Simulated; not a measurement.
# Sb2Zr2Eu, r2SCAN +U: a self-consistent calculation at fixed positions

Program: an electronic-structure code (development build), plane waves with its own PAW datasets. The cell is a known structure type with other elements put in, at an estimated volume. It was generated, and needn't be a real material.

## Input

Lengths are in Å, energies in eV and positions fractional. Keys for the starting density, mixing and convergence are left out.

```yaml
crystal:
  lattice:
    - [4.650952, 0.0, 0.0]
    - [-2.325476, 4.027847, 0.0]
    - [0.0, 0.0, 7.795688]
  atoms:
    - { symbol: Sb, position: [0.3333, 0.6667, 0.26] }
    - { symbol: Sb, position: [0.6667, 0.3333, 0.74] }
    - { symbol: Zr, position: [0.3333, 0.6667, 0.62] }
    - { symbol: Zr, position: [0.6667, 0.3333, 0.38] }
    - { symbol: Eu, position: [0.0, 0.0, 0.0] }
kpoints:
  mp_grid: { grid: [5, 5, 3], shift: [0.0, 0.0, 0.5] }
magnetization:
  spin_polarized: false
scf:
  occupations: { method: cold, width: 0.121 }
hamiltonian:
  pseudopotentials: { kind: paw }
  xc: r2scan
  hubbard:
    projectors: all-electron-ortho-atomic
    sites: [{ species: Zr, l: d, u_eff: 1.28 }]
basis:
  ecutwfc: 500
```

## Result

- Free energy: -30161.7089 eV per cell, -6032.3418 eV per atom (its zero depends on the PAW datasets)
- Energy extrapolated to zero smearing: -30161.7038 eV per cell
- Valence electrons: 71
- k-points at the start of the run: 24
- Spin: not polarised

Electrons near each atom are the smooth valence density's integral over a sphere (radii in Å: Sb 1.40, Zr 1.40, Eu 1.40). The spheres may overlap, only waves up to 11 Å⁻¹ are summed, and the values aren't ionic charges.

| Atom | Electrons |
|---|---|
| Sb 1 | 13.42 |
| Sb 2 | 13.42 |
| Zr 3 | 10.04 |
| Zr 4 | 10.04 |
| Eu 5 | 14.63 |

Eigenvalues of the Hubbard occupation matrices (for one spin):

- Zr 3 4d: 0.20 0.23 0.23 0.45 0.46
- Zr 4 4d: 0.20 0.23 0.23 0.45 0.46

Long-wave Fourier components of the smooth valence density, as its integral over the cell times exp(-iG·r), in electrons:

| h k l | d, Å | Re | Im |
|---|---|---|---|
| 0 0 1 | 7.796 | -1.97 | 0.00 |
| 0 1 0 | 4.028 | -6.96 | 0.00 |
| 1 0 0 | 4.028 | -6.96 | 0.00 |
| 1 -1 0 | 4.028 | -6.96 | 0.00 |
| 0 0 2 | 3.898 | -8.61 | 0.00 |
| 0 1 1 | 3.578 | 26.1 | 0.00 |
| 0 1 -1 | 3.578 | 7.54 | 0.00 |
| 1 0 1 | 3.578 | 7.54 | 0.00 |
| 1 0 -1 | 3.578 | 26.1 | 0.00 |
| 1 -1 1 | 3.578 | 26.1 | 0.00 |
| 1 -1 -1 | 3.578 | 7.55 | 0.00 |
| 0 1 2 | 2.801 | 24.4 | 0.00 |
| 0 1 -2 | 2.801 | 9.49 | 0.00 |
| 1 0 2 | 2.801 | 9.49 | 0.00 |

This state isn't known to be the ground state.
